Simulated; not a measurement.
# KFe4P3, PBE: a self-consistent calculation at fixed positions

Program: an electronic-structure code (development build), plane waves with its own PAW datasets. The cell is a known structure type with other elements put in, at an estimated volume. It was generated, and needn't be a real material.

## Input

Lengths are in Å, energies in eV and positions fractional. Keys for the starting density, mixing and convergence are left out.

```yaml
crystal:
  lattice:
    - [3.961169, 0.0, 0.0]
    - [-1.980584, 3.430474, 0.0]
    - [0.0, -2.286979, 11.157416]
  atoms:
    - { symbol: K, position: [0.5, 0.0, 0.5] }
    - { symbol: Fe, position: [0.30324, 0.60648, 0.90972] }
    - { symbol: Fe, position: [0.69676, 0.39352, 0.09028] }
    - { symbol: Fe, position: [0.08656, 0.17312, 0.25968] }
    - { symbol: Fe, position: [0.91344, 0.82688, 0.74032] }
    - { symbol: P, position: [0.23407, 0.46814, 0.70221] }
    - { symbol: P, position: [0.76593, 0.53186, 0.29779] }
    - { symbol: P, position: [0.0, 0.0, 0.0] }
kpoints:
  mp_grid: { grid: [5, 5, 2], shift: [0.0, 0.5, 0.0] }
magnetization:
  spin_polarized: false
scf:
  occupations: { method: fermi_dirac }
  lower_state_search: "off"
hamiltonian:
  pseudopotentials: { kind: paw }
  xc: pbe
basis:
  ecutwfc: 420
```

## Result

- Free energy: -21725.8522 eV per cell, -2715.7315 eV per atom (its zero depends on the PAW datasets)
- Energy extrapolated to zero smearing: -21725.6157 eV per cell
- Valence electrons: 88
- k-points at the start of the run: 18
- Spin: not polarised

Electrons near each atom are the smooth valence density's integral over a sphere (radii in Å: K 1.40, Fe 1.40, P 1.39). The spheres may overlap, only waves up to 11 Å⁻¹ are summed, and the values aren't ionic charges.

| Atom | Electrons |
|---|---|
| K 1 | 7.90 |
| Fe 2 | 15.48 |
| Fe 3 | 15.48 |
| Fe 4 | 15.58 |
| Fe 5 | 15.58 |
| P 6 | 4.71 |
| P 7 | 4.71 |
| P 8 | 4.53 |

Long-wave Fourier components of the smooth valence density, as its integral over the cell times exp(-iG·r), in electrons:

| h k l | d, Å | Re | Im |
|---|---|---|---|
| 0 0 1 | 11.157 | 17.7 | 0.00 |
| 0 0 2 | 5.579 | -11.6 | 0.00 |
| 0 0 3 | 3.719 | 2.04 | 0.00 |
| 0 1 -1 | 3.413 | 9.90 | 0.00 |
| 1 0 0 | 3.413 | 9.90 | 0.00 |
| 1 -1 0 | 3.413 | 9.90 | 0.00 |
| 1 0 -1 | 3.361 | -4.35 | 0.00 |
| 0 1 0 | 3.361 | -4.35 | 0.00 |
| 1 -1 1 | 3.361 | -4.35 | 0.00 |
| 0 1 -2 | 3.174 | 2.91 | 0.00 |
| 1 0 1 | 3.174 | 2.91 | 0.00 |
| 1 -1 -1 | 3.174 | 2.91 | 0.00 |
| 0 1 1 | 3.053 | -45.6 | 0.00 |
| 1 0 -2 | 3.053 | -45.6 | 0.00 |

This state isn't known to be the ground state.
